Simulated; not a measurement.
# Si8Na8, a composed functional: a self-consistent calculation at fixed positions

Program: an electronic-structure code (development build), plane waves with its own PAW datasets. The cell is strained, with displaced atoms. It was generated, and needn't be a real material.

## Input

Lengths are in Å, energies in eV and positions fractional. Keys for the starting density, mixing and convergence are left out.

```yaml
crystal:
  lattice:
    - [0.010345, 6.365633, 0.087587]
    - [5.944513, -3.173212, -0.072753]
    - [-0.630568, 3.051296, -9.445149]
  atoms:
    - { symbol: Si, position: [0.353558, 0.936832, 0.823375] }
    - { symbol: Si, position: [0.219555, 0.576187, 0.697846] }
    - { symbol: Si, position: [0.659805, 0.064638, 0.190207] }
    - { symbol: Si, position: [0.76465, 0.416212, 0.317392] }
    - { symbol: Si, position: [0.138537, 0.850268, 0.654886] }
    - { symbol: Si, position: [0.919354, 0.642747, 0.851293] }
    - { symbol: Si, position: [0.852416, 0.162914, 0.362] }
    - { symbol: Si, position: [0.060256, 0.332352, 0.131399] }
    - { symbol: Na, position: [0.699856, 0.348508, 0.627675] }
    - { symbol: Na, position: [0.998955, 0.162634, 0.868757] }
    - { symbol: Na, position: [0.31263, 0.668202, 0.35097] }
    - { symbol: Na, position: [0.026358, 0.838489, 0.14622] }
    - { symbol: Na, position: [0.457639, 0.697474, 0.964241] }
    - { symbol: Na, position: [0.734339, 0.813726, 0.54211] }
    - { symbol: Na, position: [0.558543, 0.30097, 0.045376] }
    - { symbol: Na, position: [0.252309, 0.188106, 0.465479] }
kpoints:
  mp_grid: { grid: [4, 3, 2], shift: [0.0, 0.0, 0.0] }
magnetization:
  spin_polarized: false
scf:
  occupations: { method: gaussian, width: 0.1028 }
  lower_state_search: "off"
hamiltonian:
  pseudopotentials: { kind: paw }
  xc: { exchange: rpw86, correlation: pbe }
basis:
  ecutwfc: 420
```

## Result

- Free energy: -17143.9462 eV per cell, -1071.4966 eV per atom (its zero depends on the PAW datasets)
- Energy extrapolated to zero smearing: -17143.9462 eV per cell
- Valence electrons: 104
- k-points at the start of the run: 14
- Spin: not polarised

Electrons near each atom are the smooth valence density's integral over a sphere (radii in Å: Si 1.40, Na 1.40). The spheres may overlap, only waves up to 11 Å⁻¹ are summed, and the values aren't ionic charges.

| Atom | Electrons |
|---|---|
| Si 1 | 3.45 |
| Si 2 | 3.59 |
| Si 3 | 3.65 |
| Si 4 | 3.59 |
| Si 5 | 3.62 |
| Si 6 | 3.53 |
| Si 7 | 3.68 |
| Si 8 | 3.45 |
| Na 9 | 8.29 |
| Na 10 | 8.31 |
| Na 11 | 8.26 |
| Na 12 | 8.25 |
| Na 13 | 8.34 |
| Na 14 | 8.29 |
| Na 15 | 8.33 |
| Na 16 | 8.31 |

Long-wave Fourier components of the smooth valence density, as the integral over the cell of the density times exp(-iG·r), in electrons:

| h k l | d, Å | Re | Im |
|---|---|---|---|
| 0 0 1 | 9.489 | 0.44 | -0.90 |
| 0 1 0 | 5.938 | 1.11 | -0.17 |
| 1 0 0 | 5.462 | 0.48 | 0.24 |
| 1 -1 1 | 5.384 | -2.98 | 2.21 |
| 1 -1 0 | 5.369 | 1.30 | -0.01 |
| 1 0 1 | 5.306 | -4.56 | -0.42 |
| 0 1 -1 | 5.180 | -1.58 | 0.79 |
| 0 1 1 | 4.899 | 2.17 | -0.23 |
| 0 0 2 | 4.745 | 12.7 | -0.89 |
| 1 0 -1 | 4.315 | 4.80 | -2.01 |
| 1 -1 2 | 4.206 | -7.33 | 1.49 |
| 1 -1 -1 | 4.185 | -1.93 | -1.02 |
| 1 0 2 | 4.091 | 1.46 | 2.58 |
| 0 1 -2 | 3.824 | 0.96 | -3.81 |

This state isn't known to be the ground state.
